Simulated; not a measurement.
# Sr3Ge2Cl2F5, PBE: a self-consistent calculation at fixed positions

Program: an electronic-structure code (development build), plane waves with its own PAW datasets. The cell is a known structure type with other elements put in, then strained and with its atoms displaced. It was generated, and needn't be a real material.

## Input

Lengths are in Å, energies in eV and positions fractional. Keys for the starting density, mixing and convergence are left out.

```yaml
crystal:
  lattice:
    - [-0.005591, 4.136301, 0.004623]
    - [4.137574, -0.005591, 0.005366]
    - [2.049803, 2.051407, -12.417011]
  atoms:
    - { symbol: Sr, position: [0.531454, 0.497084, 0.008087] }
    - { symbol: Sr, position: [0.332301, 0.3036, 0.323713] }
    - { symbol: Sr, position: [0.714495, 0.637492, 0.672778] }
    - { symbol: Ge, position: [0.021479, 0.055282, 0.830454] }
    - { symbol: Ge, position: [0.970255, 0.944341, 0.162312] }
    - { symbol: Cl, position: [0.289249, 0.203443, 0.586192] }
    - { symbol: Cl, position: [0.806303, 0.80636, 0.404304] }
    - { symbol: F, position: [0.036117, 0.020007, 0.999917] }
    - { symbol: F, position: [0.61716, 0.122301, 0.821401] }
    - { symbol: F, position: [0.100163, 0.569953, 0.83054] }
    - { symbol: F, position: [0.432358, 0.916064, 0.168944] }
    - { symbol: F, position: [0.940003, 0.362647, 0.171027] }
kpoints:
  mp_grid: { grid: [5, 5, 2], shift: [0.0, 0.0, 0.5] }
magnetization:
  spin_polarized: false
scf:
  occupations: { method: fermi_dirac }
  lower_state_search: "off"
hamiltonian:
  pseudopotentials: { kind: paw }
  xc: pbe
basis:
  ecutwfc: 420
```

## Result

- Free energy: -25429.2964 eV per cell, -2119.1080 eV per atom (its zero depends on the PAW datasets)
- Energy extrapolated to zero smearing: -25429.1981 eV per cell
- Valence electrons: 107
- k-points at the start of the run: 25
- Spin: not polarised

Electrons near each atom are the smooth valence density's integral over a sphere (radii in Å: Sr 1.40, Ge 1.40, Cl 1.28, F 0.96). The spheres may overlap, only waves up to 11 Å⁻¹ are summed, and the values aren't ionic charges.

| Atom | Electrons |
|---|---|
| Sr 1 | 8.02 |
| Sr 2 | 8.04 |
| Sr 3 | 8.02 |
| Ge 4 | 13.74 |
| Ge 5 | 13.79 |
| Cl 6 | 6.24 |
| Cl 7 | 6.24 |
| F 8 | 6.71 |
| F 9 | 6.82 |
| F 10 | 6.73 |
| F 11 | 6.75 |
| F 12 | 6.80 |

Long-wave Fourier components of the smooth valence density, as its integral over the cell times exp(-iG·r), in electrons:

| h k l | d, Å | Re | Im |
|---|---|---|---|
| 0 0 1 | 12.422 | 23.1 | -0.41 |
| 0 0 2 | 6.211 | -16.8 | -1.61 |
| 0 0 3 | 4.141 | -20.5 | -2.84 |
| 0 1 0 | 4.083 | 18.2 | -5.19 |
| 1 0 0 | 4.082 | 18.6 | 1.08 |
| 0 1 1 | 4.080 | 13.1 | -4.62 |
| 1 0 1 | 4.079 | 10.5 | 0.69 |
| 0 1 -1 | 3.705 | 7.78 | 1.96 |
| 1 0 -1 | 3.704 | 15.1 | -0.80 |
| 0 1 2 | 3.697 | 0.64 | 1.52 |
| 1 0 2 | 3.697 | -4.33 | 0.56 |
| 0 1 -2 | 3.184 | -11.2 | 2.17 |
| 1 0 -2 | 3.183 | -10.4 | -3.19 |
| 0 1 3 | 3.175 | -14.5 | 0.35 |

This state isn't known to be the ground state.
